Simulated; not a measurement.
# Rh3BNd, PBE: a self-consistent calculation at fixed positions

Program: an electronic-structure code (development build), plane waves with its own PAW datasets. The cell is a known structure type with other elements put in, at an estimated volume. It was generated, and needn't be a real material.

## Input

Lengths are in Å, energies in eV and positions fractional. Keys for the starting density, mixing and convergence are left out.

```yaml
crystal:
  lattice:
    - [3.930456, 0.0, 0.0]
    - [0.0, 3.930456, 0.0]
    - [0.0, 0.0, 4.973421]
  atoms:
    - { symbol: Rh, position: [0.5, 0.5, 0.1059] }
    - { symbol: B, position: [0.5, 0.5, 0.662] }
    - { symbol: Rh, position: [0.0, 0.5, 0.5] }
    - { symbol: Rh, position: [0.5, 0.0, 0.5] }
    - { symbol: Nd, position: [0.0, 0.0, 0.0] }
kpoints:
  mp_grid: { grid: [5, 5, 4], shift: [0.5, 0.5, 0.5] }
magnetization:
  spin_polarized: false
scf:
  occupations: { method: fermi_dirac }
  lower_state_search: "off"
hamiltonian:
  pseudopotentials: { kind: paw }
  xc: pbe
basis:
  ecutwfc: 420
```

## Result

- Free energy: -26697.0831 eV per cell, -5339.4166 eV per atom (its zero depends on the PAW datasets)
- Energy extrapolated to zero smearing: -26696.8340 eV per cell
- Valence electrons: 68
- k-points at the start of the run: 12
- Spin: not polarised

Electrons near each atom are the smooth valence density's integral over a sphere (radii in Å: Rh 1.40, B 1.15, Nd 1.40). The spheres may overlap, only waves up to 11 Å⁻¹ are summed, and the values aren't ionic charges.

| Atom | Electrons |
|---|---|
| Rh 1 | 16.42 |
| B 2 | 3.10 |
| Rh 3 | 16.46 |
| Rh 4 | 16.46 |
| Nd 5 | 11.65 |

Long-wave Fourier components of the smooth valence density, as its integral over the cell times exp(-iG·r), in electrons:

| h k l | d, Å | Re | Im |
|---|---|---|---|
| 0 0 1 | 4.973 | -8.18 | -6.84 |
| 0 1 0 | 3.930 | -6.04 | 0.00 |
| 1 0 0 | 3.930 | -6.04 | 0.00 |
| 0 1 1 | 3.084 | -1.19 | 5.51 |
| 0 1 -1 | 3.084 | -1.19 | -5.51 |
| 1 0 1 | 3.084 | -1.19 | 5.51 |
| 1 0 -1 | 3.084 | -1.19 | -5.51 |
| 1 1 0 | 2.779 | -2.94 | 0.00 |
| 1 -1 0 | 2.779 | -2.94 | 0.00 |
| 0 0 2 | 2.487 | 24.4 | -9.57 |
| 1 1 1 | 2.426 | 28.3 | -4.59 |
| 1 1 -1 | 2.426 | 28.3 | 4.59 |
| 1 -1 1 | 2.426 | 28.3 | -4.59 |
| 1 -1 -1 | 2.426 | 28.3 | 4.59 |

This state isn't known to be the ground state.
